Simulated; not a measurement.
# Lu2B6Re2, PBE: a self-consistent calculation at fixed positions

Program: an electronic-structure code (development build), plane waves with its own PAW datasets. The cell is a known structure type with other elements put in, then strained and with its atoms displaced. It was generated, and needn't be a real material.

## Input

Lengths are in Å, energies in eV and positions fractional. Keys for the starting density, mixing and convergence are left out.

```yaml
crystal:
  lattice:
    - [5.174753, -0.049375, -0.002156]
    - [-2.630137, 4.47781, 0.037776]
    - [-0.002161, 0.042475, 5.180055]
  atoms:
    - { symbol: Lu, position: [0.331665, 0.670893, 0.248608] }
    - { symbol: Lu, position: [0.663251, 0.332658, 0.75123] }
    - { symbol: B, position: [0.763979, 0.542908, 0.246591] }
    - { symbol: B, position: [0.236298, 0.785554, 0.753146] }
    - { symbol: B, position: [0.439859, 0.219513, 0.24403] }
    - { symbol: B, position: [0.212516, 0.438878, 0.738378] }
    - { symbol: B, position: [0.777592, 0.232303, 0.24864] }
    - { symbol: B, position: [0.54417, 0.774725, 0.749205] }
    - { symbol: Re, position: [0.001403, 0.020275, 0.008388] }
    - { symbol: Re, position: [0.990961, 0.00146, 0.511383] }
kpoints:
  mp_grid: { grid: [4, 4, 4], shift: [0.5, 0.5, 0.5] }
magnetization:
  spin_polarized: false
scf:
  occupations: { method: fermi_dirac, width: 0.0928 }
  lower_state_search: "off"
hamiltonian:
  pseudopotentials: { kind: paw }
  xc: pbe
basis:
  ecutwfc: 420
```

## Result

- Free energy: -52140.0395 eV per cell, -5214.0039 eV per atom (its zero depends on the PAW datasets)
- Energy extrapolated to zero smearing: -52139.9849 eV per cell
- Valence electrons: 98
- k-points at the start of the run: 32
- Spin: not polarised

Electrons near each atom are the smooth valence density's integral over a sphere (radii in Å: Lu 1.40, B 1.15, Re 1.40). The spheres may overlap, only waves up to 11 Å⁻¹ are summed, and the values aren't ionic charges.

| Atom | Electrons |
|---|---|
| Lu 1 | 23.02 |
| Lu 2 | 23.02 |
| B 3 | 3.21 |
| B 4 | 3.17 |
| B 5 | 3.22 |
| B 6 | 3.19 |
| B 7 | 3.23 |
| B 8 | 3.25 |
| Re 9 | 13.81 |
| Re 10 | 13.80 |

Long-wave Fourier components of the smooth valence density, as its integral over the cell times exp(-iG·r), in electrons:

| h k l | d, Å | Re | Im |
|---|---|---|---|
| 0 0 1 | 5.179 | 0.39 | 0.22 |
| 1 -1 0 | 4.511 | -1.34 | 1.50 |
| 0 1 0 | 4.452 | -0.34 | -1.58 |
| 1 0 0 | 4.437 | -1.24 | 0.03 |
| 1 -1 -1 | 3.417 | -26.4 | -0.63 |
| 0 1 1 | 3.404 | 26.5 | -1.04 |
| 1 -1 1 | 3.387 | 25.8 | 1.14 |
| 1 0 1 | 3.382 | -26.5 | -0.82 |
| 1 0 -1 | 3.357 | 26.0 | -0.21 |
| 0 1 -1 | 3.349 | -26.6 | -1.12 |
| 1 -2 0 | 2.596 | 44.9 | 3.44 |
| 0 0 2 | 2.590 | -24.3 | -2.07 |
| 2 -1 0 | 2.587 | 44.9 | 3.05 |
| 1 1 0 | 2.554 | 44.3 | -0.92 |

This state isn't known to be the ground state.
